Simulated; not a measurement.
# Al8Th4, r2SCAN: a self-consistent calculation at fixed positions

Program: an electronic-structure code (development build), plane waves with its own PAW datasets. The cell is strained, with displaced atoms. It was generated, and needn't be a real material.

## Input

Lengths are in Å, energies in eV and positions fractional. Keys for the starting density, mixing and convergence are left out.

```yaml
crystal:
  lattice:
    - [2.275106, 3.873032, -4.05727]
    - [-2.265743, 3.933478, 4.117396]
    - [6.355182, 3.944289, 3.874499]
  atoms:
    - { symbol: Al, position: [0.559869, 0.204551, 0.921513] }
    - { symbol: Al, position: [0.084235, 0.459126, 0.121468] }
    - { symbol: Al, position: [0.581238, 0.716067, 0.361287] }
    - { symbol: Al, position: [0.089841, 0.96265, 0.632635] }
    - { symbol: Al, position: [0.91993, 0.027902, 0.364454] }
    - { symbol: Al, position: [0.434889, 0.320739, 0.617394] }
    - { symbol: Al, position: [0.857228, 0.445156, 0.912918] }
    - { symbol: Al, position: [0.401829, 0.821824, 0.101278] }
    - { symbol: Th, position: [0.978503, 0.03253, 0.015177] }
    - { symbol: Th, position: [0.974906, 0.465154, 0.532887] }
    - { symbol: Th, position: [0.546341, 0.764175, 0.74037] }
    - { symbol: Th, position: [0.462111, 0.267507, 0.244073] }
kpoints:
  mp_grid: { grid: [3, 3, 3], shift: [0.0, 0.5, 0.0] }
magnetization:
  spin_polarized: false
scf:
  occupations: { method: fermi_dirac, width: 0.1076 }
  lower_state_search: "off"
hamiltonian:
  pseudopotentials: { kind: paw }
  xc: r2scan
basis:
  ecutwfc: 500
```

## Result

- Free energy: -57302.6988 eV per cell, -4775.2249 eV per atom (its zero depends on the PAW datasets)
- Energy extrapolated to zero smearing: -57302.6219 eV per cell
- Valence electrons: 72
- k-points at the start of the run: 14
- Spin: not polarised

Electrons near each atom are the smooth valence density's integral over a sphere (radii in Å: Al 1.40, Th 1.40). The spheres may overlap, only waves up to 11 Å⁻¹ are summed, and the values aren't ionic charges.

| Atom | Electrons |
|---|---|
| Al 1 | 2.76 |
| Al 2 | 2.26 |
| Al 3 | 2.26 |
| Al 4 | 2.13 |
| Al 5 | 2.34 |
| Al 6 | 2.22 |
| Al 7 | 2.67 |
| Al 8 | 2.39 |
| Th 9 | 8.63 |
| Th 10 | 8.49 |
| Th 11 | 8.50 |
| Th 12 | 8.60 |

Long-wave Fourier components of the smooth valence density, as the integral over the cell of the density times exp(-iG·r), in electrons:

| h k l | d, Å | Re | Im |
|---|---|---|---|
| 0 0 1 | 7.418 | 1.29 | 0.13 |
| 0 1 1 | 5.647 | 0.23 | -3.02 |
| 1 0 0 | 5.557 | -0.24 | 3.18 |
| 0 1 0 | 5.523 | 0.12 | -4.64 |
| 1 0 1 | 5.496 | -4.41 | 0.66 |
| 1 -1 0 | 4.672 | 3.32 | 2.98 |
| 1 -1 -1 | 4.021 | 13.5 | 3.37 |
| 1 1 1 | 3.903 | 19.2 | -0.84 |
| 1 -1 1 | 3.889 | -1.20 | -1.50 |
| 0 1 2 | 3.884 | -0.14 | -1.82 |
| 1 0 -1 | 3.835 | 3.00 | -0.48 |
| 1 0 2 | 3.775 | 16.7 | -0.91 |
| 0 1 -1 | 3.765 | 17.5 | -0.56 |
| 0 0 2 | 3.709 | 0.74 | -4.61 |

This state isn't known to be the ground state.
